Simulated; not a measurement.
# S8Cr5, a composed functional: a self-consistent calculation at fixed positions

Program: an electronic-structure code (development build), plane waves with its own PAW datasets. The cell is a crystal's, with a point defect. It was generated, and needn't be a real material.

## Input

Lengths are in Å, energies in eV and positions fractional. Keys for the starting density, mixing and convergence are left out.

```yaml
crystal:
  lattice:
    - [2.9e-05, 3.551131, -0.000248]
    - [9.179029, -1.77549, 0.002957]
    - [2.255859, 0.000624, -8.655486]
  atoms:
    - { symbol: S, position: [0.217963, 0.483986, 0.85028] }
    - { symbol: S, position: [0.73586, 0.514143, 0.145184] }
    - { symbol: Cr, position: [0.994208, 0.992249, 0.029949] }
    - { symbol: Cr, position: [0.304597, 0.597802, 0.354253] }
    - { symbol: Cr, position: [0.747387, 0.39949, 0.664953] }
    - { symbol: S, position: [0.573833, 0.147865, 0.837927] }
    - { symbol: S, position: [0.392412, 0.841991, 0.166681] }
    - { symbol: Cr, position: [0.313518, 0.681681, 0.991119] }
    - { symbol: Cr, position: [0.655421, 0.314779, 0.011223] }
    - { symbol: S, position: [0.193112, 0.347088, 0.494988] }
    - { symbol: S, position: [0.829481, 0.650429, 0.487244] }
    - { symbol: S, position: [0.076559, 0.176379, 0.169558] }
    - { symbol: S, position: [0.909428, 0.815222, 0.82338] }
kpoints:
  mp_grid: { grid: [5, 2, 2], shift: [0.0, 0.5, 0.5] }
magnetization:
  spin_polarized: false
scf:
  occupations: { method: fermi_dirac }
  lower_state_search: "off"
hamiltonian:
  pseudopotentials: { kind: paw }
  xc: { exchange: rpbe, correlation: lyp }
basis:
  ecutwfc: 420
```

## Result

- Free energy: -24171.6839 eV per cell, -1859.3603 eV per atom (its zero depends on the PAW datasets)
- Energy extrapolated to zero smearing: -24171.2806 eV per cell
- Valence electrons: 118
- k-points at the start of the run: 10
- Spin: not polarised

Electrons near each atom are the smooth valence density's integral over a sphere (radii in Å: S 1.32, Cr 1.40). The spheres may overlap, only waves up to 11 Å⁻¹ are summed, and the values aren't ionic charges.

| Atom | Electrons |
|---|---|
| S 1 | 5.34 |
| S 2 | 5.33 |
| Cr 3 | 13.21 |
| Cr 4 | 13.46 |
| Cr 5 | 13.17 |
| S 6 | 5.28 |
| S 7 | 5.44 |
| Cr 8 | 13.28 |
| Cr 9 | 13.29 |
| S 10 | 5.29 |
| S 11 | 5.41 |
| S 12 | 5.31 |
| S 13 | 5.18 |

Long-wave Fourier components of the smooth valence density, as the integral over the cell of the density times exp(-iG·r), in electrons:

| h k l | d, Å | Re | Im |
|---|---|---|---|
| 0 1 0 | 8.883 | -25.2 | 0.53 |
| 0 0 1 | 8.656 | 30.7 | -2.23 |
| 0 1 1 | 7.167 | 29.6 | -2.88 |
| 0 1 -1 | 5.541 | 7.13 | 2.29 |
| 0 2 0 | 4.441 | 0.55 | 0.46 |
| 0 2 1 | 4.431 | -21.4 | -0.39 |
| 0 1 2 | 4.346 | -12.7 | -4.06 |
| 0 0 2 | 4.328 | 21.9 | -2.70 |
| 0 2 -1 | 3.600 | 10.8 | 2.96 |
| 0 2 2 | 3.584 | 13.7 | -4.92 |
| 0 1 -2 | 3.554 | 15.0 | 6.27 |
| 1 -1 0 | 3.482 | -8.01 | -0.27 |
| 1 0 0 | 3.482 | 0.22 | -0.46 |
| 1 0 1 | 3.288 | -15.2 | 1.24 |

This state isn't known to be the ground state. Spin polarisation was switched off, and a magnetic state may lie much lower.
